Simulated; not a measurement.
# ReBr6K2, a composed functional: a self-consistent calculation at fixed positions

Program: an electronic-structure code (development build), plane waves with its own PAW datasets. The cell is strained, with displaced atoms. It was generated, and needn't be a real material.

## Input

Lengths are in Å, energies in eV and positions fractional. Keys for the starting density, mixing and convergence are left out.

```yaml
crystal:
  lattice:
    - [-0.167749, 5.244084, 5.421147]
    - [5.303046, -0.102616, 5.356013]
    - [5.255094, 5.130998, -0.054663]
  atoms:
    - { symbol: Re, position: [0.998783, 0.995685, 0.991108] }
    - { symbol: Br, position: [0.762189, 0.23489, 0.237308] }
    - { symbol: Br, position: [0.247511, 0.756912, 0.235449] }
    - { symbol: Br, position: [0.252218, 0.76262, 0.750651] }
    - { symbol: Br, position: [0.760946, 0.238387, 0.757243] }
    - { symbol: Br, position: [0.233162, 0.239128, 0.773007] }
    - { symbol: Br, position: [0.763294, 0.762786, 0.238243] }
    - { symbol: K, position: [0.247449, 0.25582, 0.254962] }
    - { symbol: K, position: [0.743876, 0.73886, 0.759774] }
kpoints:
  mp_grid: { grid: [3, 3, 3], shift: [0.0, 0.5, 0.0] }
magnetization:
  spin_polarized: false
scf:
  occupations: { method: fermi_dirac }
  lower_state_search: "off"
hamiltonian:
  pseudopotentials: { kind: paw }
  xc:
    exchange: { pbe: { weight: 1.0, kappa: 1.299, mu: 0.1485 } }
    correlation: pbesol
basis:
  ecutwfc: 420
```

## Result

- Free energy: -30356.9281 eV per cell, -3372.9920 eV per atom (its zero depends on the PAW datasets)
- Energy extrapolated to zero smearing: -30356.7614 eV per cell
- Valence electrons: 75
- k-points at the start of the run: 14
- Spin: not polarised

Electrons near each atom are the smooth valence density's integral over a sphere (radii in Å: Re 1.40, Br 1.40, K 1.40). The spheres may overlap, only waves up to 11 Å⁻¹ are summed, and the values aren't ionic charges.

| Atom | Electrons |
|---|---|
| Re 1 | 13.39 |
| Br 2 | 6.07 |
| Br 3 | 6.07 |
| Br 4 | 6.08 |
| Br 5 | 6.11 |
| Br 6 | 6.07 |
| Br 7 | 6.09 |
| K 8 | 7.77 |
| K 9 | 7.77 |

Long-wave Fourier components of the smooth valence density, as the integral over the cell of the density times exp(-iG·r), in electrons:

| h k l | d, Å | Re | Im |
|---|---|---|---|
| 1 0 0 | 6.296 | 14.6 | 0.04 |
| 0 1 0 | 6.198 | 14.4 | 0.34 |
| 0 0 1 | 6.118 | 15.4 | 0.65 |
| 1 1 1 | 6.037 | 15.7 | 1.04 |
| 1 1 0 | 5.415 | 8.76 | -0.79 |
| 0 1 1 | 5.359 | 8.57 | 0.91 |
| 1 0 1 | 5.236 | 8.46 | 0.74 |
| 1 0 -1 | 3.852 | 14.0 | 0.31 |
| 1 -1 0 | 3.823 | 13.9 | 0.84 |
| 1 2 1 | 3.767 | 13.8 | 1.78 |
| 2 1 1 | 3.766 | 13.7 | 1.21 |
| 0 1 -1 | 3.761 | 13.8 | 0.06 |
| 1 1 2 | 3.671 | 13.6 | -0.20 |
| 2 1 0 | 3.286 | 7.97 | 0.41 |

This state isn't known to be the ground state.
